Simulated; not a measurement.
# F4Cs2Tl, r2SCAN: a self-consistent calculation at fixed positions

Program: an electronic-structure code (development build), plane waves with its own PAW datasets. The cell is a known structure type with other elements put in, at an estimated volume. It was generated, and needn't be a real material.

## Input

Lengths are in Å, energies in eV and positions fractional. Keys for the starting density, mixing and convergence are left out.

```yaml
crystal:
  lattice:
    - [0.0, 4.685014, 0.0]
    - [4.685014, 0.0, 0.0]
    - [2.342507, 2.342507, -7.257118]
  atoms:
    - { symbol: F, position: [0.15, 0.15, 0.7] }
    - { symbol: F, position: [0.85, 0.85, 0.3] }
    - { symbol: Cs, position: [0.36, 0.36, 0.28] }
    - { symbol: Cs, position: [0.64, 0.64, 0.72] }
    - { symbol: F, position: [0.5, 0.0, 0.0] }
    - { symbol: F, position: [0.0, 0.5, 0.0] }
    - { symbol: Tl, position: [0.0, 0.0, 0.0] }
kpoints:
  mp_grid: { grid: [4, 4, 3], shift: [0.0, 0.0, 0.5] }
magnetization:
  spin_polarized: false
scf:
  occupations: { method: fermi_dirac, width: 0.0431 }
  lower_state_search: "off"
hamiltonian:
  pseudopotentials: { kind: paw }
  xc: r2scan
basis:
  ecutwfc: 500
```

## Result

- Free energy: -26075.0440 eV per cell, -3725.0063 eV per atom (its zero depends on the PAW datasets)
- Energy extrapolated to zero smearing: -26075.0390 eV per cell
- Valence electrons: 59
- k-points at the start of the run: 17
- Spin: not polarised

Electrons near each atom are the smooth valence density's integral over a sphere (radii in Å: F 0.96, Cs 1.40, Tl 1.40). The spheres may overlap, only waves up to 11 Å⁻¹ are summed, and the values aren't ionic charges.

| Atom | Electrons |
|---|---|
| F 1 | 6.70 |
| F 2 | 6.70 |
| Cs 3 | 6.68 |
| Cs 4 | 6.68 |
| F 5 | 6.70 |
| F 6 | 6.70 |
| Tl 7 | 11.28 |

Long-wave Fourier components of the smooth valence density, as its integral over the cell times exp(-iG·r), in electrons:

| h k l | d, Å | Re | Im |
|---|---|---|---|
| 0 0 1 | 7.257 | 18.1 | 0.00 |
| 0 1 0 | 4.458 | 10.3 | 0.00 |
| 0 1 1 | 4.458 | 10.3 | 0.00 |
| 1 0 0 | 4.458 | 10.3 | 0.00 |
| 1 0 1 | 4.458 | 10.3 | 0.00 |
| 0 0 2 | 3.629 | 2.71 | 0.00 |
| 0 1 2 | 3.366 | 2.97 | 0.00 |
| 0 1 -1 | 3.366 | 2.97 | 0.00 |
| 1 0 2 | 3.366 | 2.97 | 0.00 |
| 1 0 -1 | 3.366 | 2.97 | 0.00 |
| 1 1 1 | 3.313 | 14.9 | 0.00 |
| 1 -1 0 | 3.313 | 14.9 | 0.00 |
| 1 1 0 | 3.014 | -8.78 | 0.00 |
| 1 1 2 | 3.014 | -8.78 | 0.00 |

This state isn't known to be the ground state.
